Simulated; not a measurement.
# Ca4Bi2, PBE: a self-consistent calculation at fixed positions

Program: an electronic-structure code (development build), plane waves with its own PAW datasets. The cell matches entry 9008354 of the Crystallography Open Database, at 0.991 times its volume per atom.

## Input

Lengths are in Å, energies in eV and positions fractional. Keys for the starting density, mixing and convergence are left out.

```yaml
crystal:
  lattice:
    - [0.0, 4.705417, 0.0]
    - [4.705417, 0.0, 0.0]
    - [2.352709, 2.352709, -8.24445]
  atoms:
    - { symbol: Ca, position: [0.5, 0.0, 0.0] }
    - { symbol: Ca, position: [0.0, 0.5, 0.0] }
    - { symbol: Ca, position: [0.334, 0.334, 0.332] }
    - { symbol: Ca, position: [0.666, 0.666, 0.668] }
    - { symbol: Bi, position: [0.14, 0.14, 0.72] }
    - { symbol: Bi, position: [0.86, 0.86, 0.28] }
kpoints:
  mp_grid: { grid: [4, 4, 3], shift: [0.0, 0.0, 0.0] }
magnetization:
  spin_polarized: false
scf:
  occupations: { method: fermi_dirac }
  lower_state_search: "off"
hamiltonian:
  pseudopotentials: { kind: paw }
  xc: pbe
basis:
  ecutwfc: 420
```

## Result

- Free energy: -32064.9201 eV per cell, -5344.1534 eV per atom (its zero depends on the PAW datasets)
- Energy extrapolated to zero smearing: -32064.8971 eV per cell
- Valence electrons: 70
- k-points at the start of the run: 17
- Spin: not polarised

Electrons near each atom are the smooth valence density's integral over a sphere (radii in Å: Ca 1.40, Bi 1.40). The spheres may overlap, only waves up to 11 Å⁻¹ are summed, and the values aren't ionic charges.

| Atom | Electrons |
|---|---|
| Ca 1 | 8.51 |
| Ca 2 | 8.51 |
| Ca 3 | 8.41 |
| Ca 4 | 8.41 |
| Bi 5 | 13.04 |
| Bi 6 | 13.04 |

Long-wave Fourier components of the smooth valence density, as its integral over the cell times exp(-iG·r), in electrons:

| h k l | d, Å | Re | Im |
|---|---|---|---|
| 0 0 1 | 8.245 | 4.10 | 0.00 |
| 0 1 0 | 4.525 | 6.72 | 0.00 |
| 0 1 1 | 4.525 | 6.72 | 0.00 |
| 1 0 0 | 4.525 | 6.72 | 0.00 |
| 1 0 1 | 4.525 | 6.72 | 0.00 |
| 0 0 2 | 4.122 | -12.7 | 0.00 |
| 0 1 2 | 3.574 | -3.94 | 0.00 |
| 0 1 -1 | 3.574 | -3.94 | 0.00 |
| 1 0 2 | 3.574 | -3.94 | 0.00 |
| 1 0 -1 | 3.574 | -3.94 | 0.00 |
| 1 1 1 | 3.327 | 17.8 | 0.00 |
| 1 -1 0 | 3.327 | 17.8 | 0.00 |
| 1 1 0 | 3.085 | -20.0 | 0.00 |
| 1 1 2 | 3.085 | -20.0 | 0.00 |

This state isn't known to be the ground state.
